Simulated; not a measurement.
# Cd2P2S5, PBE: a self-consistent calculation at fixed positions

Program: an electronic-structure code (development build), plane waves with its own PAW datasets. The cell is a crystal's, with a point defect. It was generated, and needn't be a real material.

## Input

Lengths are in Å, energies in eV and positions fractional. Keys for the starting density, mixing and convergence are left out.

```yaml
crystal:
  lattice:
    - [3.276963, 5.488025, 0.103651]
    - [-2.996355, 5.326015, 0.026299]
    - [-3.009151, 1.799646, 6.438187]
  atoms:
    - { symbol: Cd, position: [0.32126, 0.353672, 0.983592] }
    - { symbol: Cd, position: [0.66073, 0.662129, 0.998071] }
    - { symbol: P, position: [0.058139, 0.87984, 0.179406] }
    - { symbol: P, position: [0.941532, 0.119065, 0.837884] }
    - { symbol: S, position: [0.761289, 0.124172, 0.262229] }
    - { symbol: S, position: [0.106465, 0.493971, 0.262551] }
    - { symbol: S, position: [0.379925, 0.854291, 0.267387] }
    - { symbol: S, position: [0.234999, 0.856595, 0.730459] }
    - { symbol: S, position: [0.619572, 0.144864, 0.743726] }
kpoints:
  mp_grid: { grid: [4, 4, 3], shift: [0.0, 0.5, 0.0] }
magnetization:
  spin_polarized: false
scf:
  occupations: { method: fermi_dirac, width: 0.0268 }
  lower_state_search: "off"
hamiltonian:
  pseudopotentials: { kind: paw }
  xc: pbe
basis:
  ecutwfc: 420
```

## Result

- Free energy: -22533.4958 eV per cell, -2503.7218 eV per atom (its zero depends on the PAW datasets)
- Energy extrapolated to zero smearing: -22533.4958 eV per cell
- Valence electrons: 80
- k-points at the start of the run: 24
- Spin: not polarised

Electrons near each atom are the smooth valence density's integral over a sphere (radii in Å: Cd 1.40, P 1.39, S 1.32). The spheres may overlap, only waves up to 11 Å⁻¹ are summed, and the values aren't ionic charges.

| Atom | Electrons |
|---|---|
| Cd 1 | 18.63 |
| Cd 2 | 18.57 |
| P 3 | 5.48 |
| P 4 | 4.85 |
| S 5 | 5.41 |
| S 6 | 5.42 |
| S 7 | 5.35 |
| S 8 | 5.29 |
| S 9 | 5.36 |

Long-wave Fourier components of the smooth valence density, as its integral over the cell times exp(-iG·r), in electrons:

| h k l | d, Å | Re | Im |
|---|---|---|---|
| 0 0 1 | 6.452 | 37.5 | -3.10 |
| 1 0 0 | 5.378 | -12.4 | -3.78 |
| 1 1 0 | 5.171 | -4.55 | 3.13 |
| 0 1 1 | 5.103 | -11.9 | 3.27 |
| 1 1 1 | 4.763 | -12.6 | 2.74 |
| 1 0 -1 | 4.744 | -12.4 | 4.15 |
| 0 1 0 | 4.668 | -7.51 | 1.10 |
| 1 0 1 | 3.707 | -12.6 | -3.71 |
| 1 1 -1 | 3.563 | -11.2 | -2.17 |
| 0 1 2 | 3.559 | -18.4 | -1.43 |
| 0 0 2 | 3.226 | 11.5 | 4.01 |
| 2 1 0 | 3.193 | 23.5 | 4.22 |
| 1 1 2 | 3.182 | -18.0 | -4.21 |
| 0 1 -1 | 3.140 | -17.9 | -1.08 |

This state isn't known to be the ground state.
